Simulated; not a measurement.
# TmInPd4, PBE: a self-consistent calculation at fixed positions

Program: an electronic-structure code (development build), plane waves with its own PAW datasets. The cell is a known structure type with other elements put in, then strained and with its atoms displaced. It was generated, and needn't be a real material.

## Input

Lengths are in Å, energies in eV and positions fractional. Keys for the starting density, mixing and convergence are left out.

```yaml
crystal:
  lattice:
    - [-0.005388, 3.697454, 3.755891]
    - [3.753552, -0.01312, 3.763623]
    - [3.741548, 3.693182, -0.001115]
  atoms:
    - { symbol: Tm, position: [0.771073, 0.706106, 0.771937] }
    - { symbol: In, position: [0.959697, 0.999008, 0.014579] }
    - { symbol: Pd, position: [0.371026, 0.350386, 0.384336] }
    - { symbol: Pd, position: [0.842479, 0.338644, 0.355991] }
    - { symbol: Pd, position: [0.321016, 0.416617, 0.858325] }
    - { symbol: Pd, position: [0.434959, 0.831851, 0.365466] }
kpoints:
  mp_grid: { grid: [4, 4, 4], shift: [0.5, 0.0, 0.0] }
magnetization:
  spin_polarized: false
scf:
  occupations: { method: fermi_dirac }
  lower_state_search: "off"
hamiltonian:
  pseudopotentials: { kind: paw }
  xc: pbe
basis:
  ecutwfc: 420
```

## Result

- Free energy: -46402.8344 eV per cell, -7733.8057 eV per atom (its zero depends on the PAW datasets)
- Energy extrapolated to zero smearing: -46402.6023 eV per cell
- Valence electrons: 108
- k-points at the start of the run: 32
- Spin: not polarised

Electrons near each atom are the smooth valence density's integral over a sphere (radii in Å: Tm 1.40, In 1.40, Pd 1.40). The spheres may overlap, only waves up to 11 Å⁻¹ are summed, and the values aren't ionic charges.

| Atom | Electrons |
|---|---|
| Tm 1 | 21.00 |
| In 2 | 11.47 |
| Pd 3 | 17.55 |
| Pd 4 | 17.61 |
| Pd 5 | 17.55 |
| Pd 6 | 17.56 |

Long-wave Fourier components of the smooth valence density, as its integral over the cell times exp(-iG·r), in electrons:

| h k l | d, Å | Re | Im |
|---|---|---|---|
| 0 1 0 | 4.328 | -17.0 | -0.57 |
| 1 0 0 | 4.316 | -9.69 | 3.73 |
| 0 0 1 | 4.309 | -8.00 | -2.97 |
| 1 1 1 | 4.308 | -14.7 | -3.74 |
| 1 1 0 | 3.760 | -8.08 | 0.85 |
| 0 1 1 | 3.750 | -12.2 | -3.17 |
| 1 0 1 | 3.702 | 6.56 | 7.47 |
| 1 2 1 | 2.658 | 18.2 | 6.59 |
| 1 0 -1 | 2.653 | 20.2 | -4.55 |
| 0 1 -1 | 2.641 | 20.5 | 11.4 |
| 1 -1 0 | 2.641 | 20.0 | 6.95 |
| 2 1 1 | 2.635 | 21.1 | -6.87 |
| 1 1 2 | 2.628 | 19.1 | 1.59 |
| 1 2 0 | 2.267 | 22.0 | -25.5 |

This state isn't known to be the ground state.
